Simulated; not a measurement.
# Sr2Hf2O6, a composed functional: a self-consistent calculation at fixed positions

Program: an electronic-structure code (development build), plane waves with its own PAW datasets. The cell is a slab in vacuum. It was generated, and needn't be a real material.

## Input

Lengths are in Å, energies in eV and positions fractional. Keys for the starting density, mixing and convergence are left out.

```yaml
crystal:
  lattice:
    - [4.092768, 0.0, 0.0]
    - [0.504219, -4.119227, 0.0]
    - [0.0, 0.0, 23.41037045]
  atoms:
    - { symbol: Sr, position: [0.959618, 0.023318, 0.36308695] }
    - { symbol: Sr, position: [0.942679, 0.027564, 0.54354662] }
    - { symbol: Hf, position: [0.463816, 0.529718, 0.45401133] }
    - { symbol: Hf, position: [0.43858, 0.544443, 0.63492458] }
    - { symbol: O, position: [0.492643, 0.481206, 0.36331374] }
    - { symbol: O, position: [0.457099, 0.529496, 0.54522406] }
    - { symbol: O, position: [0.470759, 0.035769, 0.45542796] }
    - { symbol: O, position: [0.404832, 0.031404, 0.63387973] }
    - { symbol: O, position: [0.963121, 0.530024, 0.45323943] }
    - { symbol: O, position: [0.929227, 0.515511, 0.63691305] }
kpoints:
  mp_grid: { grid: [5, 5, 1], shift: [0.0, 0.5, 0.0] }
magnetization:
  spin_polarized: false
scf:
  occupations: { method: fermi_dirac, width: 0.0503 }
  lower_state_search: "off"
hamiltonian:
  pseudopotentials: { kind: paw }
  xc: { exchange: r2scan, correlation: pbe }
efield:
  axis: 3
  dipole_correction: true
basis:
  ecutwfc: 500
```

## Result

- Free energy: -41999.7044 eV per cell, -4199.9704 eV per atom (its zero depends on the PAW datasets)
- Energy extrapolated to zero smearing: -41999.7044 eV per cell
- Valence electrons: 108
- k-points at the start of the run: 13
- Spin: not polarised

Electrons near each atom are the smooth valence density's integral over a sphere (radii in Å: Sr 1.40, Hf 1.40, O 0.95). The spheres may overlap, only waves up to 11 Å⁻¹ are summed, and the values aren't ionic charges.

| Atom | Electrons |
|---|---|
| Sr 1 | 7.93 |
| Sr 2 | 7.95 |
| Hf 3 | 24.41 |
| Hf 4 | 24.27 |
| O 5 | 5.65 |
| O 6 | 5.76 |
| O 7 | 5.79 |
| O 8 | 5.76 |
| O 9 | 5.81 |
| O 10 | 5.78 |

Long-wave Fourier components of the smooth valence density, as its integral over the cell times exp(-iG·r), in electrons:

| h k l | d, Å | Re | Im |
|---|---|---|---|
| 0 0 1 | 23.410 | -86.7 | 9.99 |
| 0 0 2 | 11.705 | 37.2 | -9.47 |
| 0 0 3 | 7.803 | 9.03 | -4.24 |
| 0 0 4 | 5.853 | -26.5 | 23.9 |
| 0 0 5 | 4.682 | 13.4 | -37.6 |
| 0 1 0 | 4.119 | -38.0 | 7.00 |
| 1 0 0 | 4.062 | -36.8 | -10.5 |
| 0 1 1 | 4.057 | 26.7 | -14.7 |
| 0 1 -1 | 4.057 | 34.4 | 3.38 |
| 1 0 1 | 4.003 | 35.7 | -0.06 |
| 1 0 -1 | 4.003 | 24.3 | 16.1 |
| 0 0 6 | 3.902 | 10.3 | 37.0 |
| 0 1 2 | 3.886 | -8.73 | 10.8 |
| 0 1 -2 | 3.886 | -17.6 | -5.84 |

This state isn't known to be the ground state.
